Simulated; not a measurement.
# KTeAg4CuS2, a composed functional: a self-consistent calculation at fixed positions

Program: an electronic-structure code (development build), plane waves with its own PAW datasets. The cell is a crystal's, with a point defect. It was generated, and needn't be a real material.

## Input

Lengths are in Å, energies in eV and positions fractional. Keys for the starting density, mixing and convergence are left out.

```yaml
crystal:
  lattice:
    - [4.300655, -0.025754, 0.02826]
    - [-0.025754, 4.334503, 0.039461]
    - [0.073654, 0.102846, 10.917686]
  atoms:
    - { symbol: K, position: [0.530369, 0.498396, 0.499587] }
    - { symbol: Te, position: [0.497875, 0.534872, 0.011118] }
    - { symbol: Ag, position: [0.005729, 0.011432, 0.992822] }
    - { symbol: Ag, position: [0.023228, 0.512773, 0.193999] }
    - { symbol: Ag, position: [0.493961, 0.984414, 0.185458] }
    - { symbol: Cu, position: [0.005572, 0.514423, 0.808689] }
    - { symbol: Ag, position: [0.511313, 0.008517, 0.7981] }
    - { symbol: S, position: [0.975402, 0.985409, 0.313914] }
    - { symbol: S, position: [0.988094, 0.991844, 0.689748] }
kpoints:
  mp_grid: { grid: [4, 4, 2], shift: [0.0, 0.0, 0.5] }
magnetization:
  spin_polarized: false
scf:
  occupations: { method: fermi_dirac }
  lower_state_search: "off"
hamiltonian:
  pseudopotentials: { kind: paw }
  xc:
    exchange: { pbe: { weight: 1.0, kappa: 0.529, mu: 0.2302 } }
    correlation: pbesol
basis:
  ecutwfc: 420
```

## Result

- Free energy: -47365.3244 eV per cell, -5262.8138 eV per atom (its zero depends on the PAW datasets)
- Energy extrapolated to zero smearing: -47365.3079 eV per cell
- Valence electrons: 132
- k-points at the start of the run: 16
- Spin: not polarised

Electrons near each atom are the smooth valence density's integral over a sphere (radii in Å: K 1.40, Te 1.40, Ag 1.40, Cu 1.40, S 1.32). The spheres may overlap, only waves up to 11 Å⁻¹ are summed, and the values aren't ionic charges.

| Atom | Electrons |
|---|---|
| K 1 | 7.78 |
| Te 2 | 14.15 |
| Ag 3 | 17.98 |
| Ag 4 | 18.13 |
| Ag 5 | 18.12 |
| Cu 6 | 18.26 |
| Ag 7 | 18.11 |
| S 8 | 5.32 |
| S 9 | 5.32 |

Long-wave Fourier components of the smooth valence density, as its integral over the cell times exp(-iG·r), in electrons:

| h k l | d, Å | Re | Im |
|---|---|---|---|
| 0 0 1 | 10.916 | 46.5 | 0.52 |
| 0 0 2 | 5.458 | -20.4 | -1.79 |
| 0 1 0 | 4.334 | 4.27 | 5.46 |
| 1 0 0 | 4.300 | 6.18 | -0.84 |
| 0 1 1 | 4.054 | 8.43 | 3.59 |
| 1 0 1 | 4.019 | 4.34 | -0.83 |
| 0 1 -1 | 4.002 | 3.94 | 1.58 |
| 1 0 -1 | 3.983 | 9.82 | -5.35 |
| 0 0 3 | 3.639 | -25.6 | -4.49 |
| 0 1 2 | 3.425 | -3.97 | -2.13 |
| 1 0 2 | 3.400 | -9.57 | 7.84 |
| 0 1 -2 | 3.364 | -6.68 | -0.47 |
| 1 0 -2 | 3.356 | -5.40 | -5.01 |
| 1 -1 0 | 3.071 | -20.5 | 2.90 |

This state isn't known to be the ground state.
